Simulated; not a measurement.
# NdBi2Cl5, PBE: a self-consistent calculation at fixed positions

Program: an electronic-structure code (development build), plane waves with its own PAW datasets. The cell is a known structure type with other elements put in, then strained and with its atoms displaced. It was generated, and needn't be a real material.

## Input

Lengths are in Å, energies in eV and positions fractional. Keys for the starting density, mixing and convergence are left out.

```yaml
crystal:
  lattice:
    - [4.49749, 0.046415, 0.015951]
    - [0.046415, 4.622179, -0.078477]
    - [0.037442, -0.184209, 10.778796]
  atoms:
    - { symbol: Nd, position: [0.993948, 0.968172, 0.021623] }
    - { symbol: Bi, position: [0.525366, 0.553252, 0.732454] }
    - { symbol: Bi, position: [0.536095, 0.489259, 0.276831] }
    - { symbol: Cl, position: [0.524681, 0.014975, 0.827531] }
    - { symbol: Cl, position: [0.9791, 0.484799, 0.835029] }
    - { symbol: Cl, position: [0.499734, 0.012511, 0.134961] }
    - { symbol: Cl, position: [0.970665, 0.512887, 0.159527] }
    - { symbol: Cl, position: [0.993397, 0.017195, 0.511941] }
kpoints:
  mp_grid: { grid: [4, 4, 2], shift: [0.5, 0.5, 0.0] }
magnetization:
  spin_polarized: false
scf:
  occupations: { method: fermi_dirac }
  lower_state_search: "off"
hamiltonian:
  pseudopotentials: { kind: paw }
  xc: pbe
basis:
  ecutwfc: 420
```

## Result

- Free energy: -37522.3510 eV per cell, -4690.2939 eV per atom (its zero depends on the PAW datasets)
- Energy extrapolated to zero smearing: -37521.9583 eV per cell
- Valence electrons: 79
- k-points at the start of the run: 16
- Spin: not polarised

Electrons near each atom are the smooth valence density's integral over a sphere (radii in Å: Nd 1.40, Bi 1.40, Cl 1.28). The spheres may overlap, only waves up to 11 Å⁻¹ are summed, and the values aren't ionic charges.

| Atom | Electrons |
|---|---|
| Nd 1 | 11.72 |
| Bi 2 | 12.94 |
| Bi 3 | 12.86 |
| Cl 4 | 6.40 |
| Cl 5 | 6.39 |
| Cl 6 | 6.42 |
| Cl 7 | 6.45 |
| Cl 8 | 6.09 |

Long-wave Fourier components of the smooth valence density, as its integral over the cell times exp(-iG·r), in electrons:

| h k l | d, Å | Re | Im |
|---|---|---|---|
| 0 0 1 | 10.774 | 16.5 | -0.15 |
| 0 0 2 | 5.387 | -15.4 | -3.49 |
| 0 1 0 | 4.619 | -6.41 | 3.27 |
| 1 0 0 | 4.497 | -6.62 | 7.17 |
| 0 1 -1 | 4.299 | 10.1 | 1.51 |
| 0 1 1 | 4.194 | 4.04 | 1.82 |
| 1 0 1 | 4.161 | 6.46 | -0.79 |
| 1 0 -1 | 4.139 | 5.95 | 2.12 |
| 0 0 3 | 3.591 | -5.97 | -6.26 |
| 0 1 -2 | 3.567 | 28.0 | 3.54 |
| 1 0 2 | 3.465 | 27.2 | -6.84 |
| 0 1 2 | 3.449 | 31.0 | -5.29 |
| 1 0 -2 | 3.439 | 28.2 | -0.67 |
| 1 1 0 | 3.256 | 11.8 | -3.94 |

This state isn't known to be the ground state.
